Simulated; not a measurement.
# WK2Cl6, a composed functional: a self-consistent calculation at fixed positions

Program: an electronic-structure code (development build), plane waves with its own PAW datasets. The cell is a known structure type with other elements put in, at an estimated volume. It was generated, and needn't be a real material.

## Input

Lengths are in Å, energies in eV and positions fractional. Keys for the starting density, mixing and convergence are left out.

```yaml
crystal:
  lattice:
    - [0.0, 4.83802183, 4.83802183]
    - [4.83802183, 0.0, 4.83802183]
    - [4.83802183, 4.83802183, 0.0]
  atoms:
    - { symbol: W, position: [0.0, 0.0, 0.0] }
    - { symbol: K, position: [0.25, 0.25, 0.25] }
    - { symbol: K, position: [0.75, 0.75, 0.75] }
    - { symbol: Cl, position: [0.237, 0.763, 0.763] }
    - { symbol: Cl, position: [0.763, 0.237, 0.763] }
    - { symbol: Cl, position: [0.763, 0.237, 0.237] }
    - { symbol: Cl, position: [0.237, 0.763, 0.237] }
    - { symbol: Cl, position: [0.763, 0.763, 0.237] }
    - { symbol: Cl, position: [0.237, 0.237, 0.763] }
kpoints:
  mp_grid: { grid: [3, 3, 3], shift: [0.0, 0.0, 0.0] }
magnetization:
  spin_polarized: false
scf:
  occupations: { method: fermi_dirac }
  lower_state_search: "off"
hamiltonian:
  pseudopotentials: { kind: paw }
  xc: { exchange: pbe, correlation: vwn5 }
basis:
  ecutwfc: 420
```

## Result

- Free energy: -20187.5199 eV per cell, -2243.0578 eV per atom (its zero depends on the PAW datasets)
- Energy extrapolated to zero smearing: -20187.3899 eV per cell
- Valence electrons: 74
- k-points at the start of the run: 4
- Spin: not polarised

Electrons near each atom are the smooth valence density's integral over a sphere (radii in Å: W 1.40, K 1.40, Cl 1.28). The spheres may overlap, only waves up to 11 Å⁻¹ are summed, and the values aren't ionic charges.

| Atom | Electrons |
|---|---|
| W 1 | 12.80 |
| K 2 | 7.81 |
| K 3 | 7.81 |
| Cl 4 | 6.36 |
| Cl 5 | 6.36 |
| Cl 6 | 6.36 |
| Cl 7 | 6.36 |
| Cl 8 | 6.36 |
| Cl 9 | 6.36 |

Long-wave Fourier components of the smooth valence density, as its integral over the cell times exp(-iG·r), in electrons:

| h k l | d, Å | Re | Im |
|---|---|---|---|
| 0 0 1 | 5.587 | 14.0 | 0.00 |
| 0 1 0 | 5.587 | 14.0 | 0.00 |
| 1 0 0 | 5.587 | 14.0 | 0.00 |
| 1 1 1 | 5.587 | 14.0 | 0.00 |
| 0 1 1 | 4.838 | 7.85 | 0.00 |
| 1 0 1 | 4.838 | 7.85 | 0.00 |
| 1 1 0 | 4.838 | 7.85 | 0.00 |
| 1 2 1 | 3.421 | 11.3 | 0.00 |
| 2 1 1 | 3.421 | 11.3 | 0.00 |
| 0 1 -1 | 3.421 | 11.3 | 0.00 |
| 1 0 -1 | 3.421 | 11.3 | 0.00 |
| 1 1 2 | 3.421 | 11.3 | 0.00 |
| 1 -1 0 | 3.421 | 11.3 | 0.00 |
| 0 2 1 | 2.917 | 6.52 | 0.00 |

This state isn't known to be the ground state.
